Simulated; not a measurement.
# H, PBE: a self-consistent calculation at fixed positions

Program: an electronic-structure code (development build), plane waves with its own PAW datasets. The system is an isolated atom, molecule or cluster in a periodic box.

## Input

Lengths are in Å, energies in eV and positions fractional. Keys for the starting density, mixing and convergence are left out.

```yaml
crystal:
  lattice:
    - [8.934721, 0.0, 0.0]
    - [0.0, 8.934721, 0.0]
    - [0.0, 0.0, 8.934721]
  atoms:
    - { symbol: H, position: [0.5, 0.5, 0.5], spin: 1.0 }
kpoints:
  mp_grid: { grid: [1, 1, 1], shift: [0.0, 0.0, 0.0] }
magnetization:
  spin_polarized: true
scf:
  occupations: { method: fermi_dirac, width: 0.0184 }
hamiltonian:
  pseudopotentials: { kind: paw }
  xc: pbe
basis:
  ecutwfc: 420
```

## Result

- Free energy: -13.6037 eV per cell, -13.6037 eV per atom (its zero depends on the PAW datasets)
- Energy extrapolated to zero smearing: -13.6037 eV per cell
- Valence electrons: 1
- k-points at the start of the run: 1
- Spin: collinear
- Total spin moment of the cell: about 1.0 μB

Electrons near each atom are the smooth valence density's integral over a sphere (radii in Å: H 0.66). The spheres may overlap, only waves up to 11 Å⁻¹ are summed, and the values aren't ionic charges. The spin moments are the program's own, from other spheres that don't overlap.

| Atom | Electrons | Spin moment, μB |
|---|---|---|
| H 1 | 0.45 | 1.00 |

Long-wave Fourier components of the smooth valence density, as its integral over the cell times exp(-iG·r), in electrons:

| h k l | d, Å | Re | Im |
|---|---|---|---|
| 0 0 1 | 8.935 | -0.93 | 0.00 |
| 0 1 0 | 8.935 | -0.93 | 0.00 |
| 1 0 0 | 8.935 | -0.93 | 0.00 |
| 0 1 1 | 6.318 | 0.87 | 0.00 |
| 0 1 -1 | 6.318 | 0.87 | 0.00 |
| 1 0 1 | 6.318 | 0.87 | 0.00 |
| 1 0 -1 | 6.318 | 0.87 | 0.00 |
| 1 1 0 | 6.318 | 0.87 | 0.00 |
| 1 -1 0 | 6.318 | 0.87 | 0.00 |
| 1 1 1 | 5.159 | -0.81 | 0.00 |
| 1 1 -1 | 5.159 | -0.81 | 0.00 |
| 1 -1 1 | 5.159 | -0.81 | 0.00 |
| 1 -1 -1 | 5.159 | -0.81 | 0.00 |
| 0 0 2 | 4.467 | 0.76 | 0.00 |

This state isn't known to be the ground state.
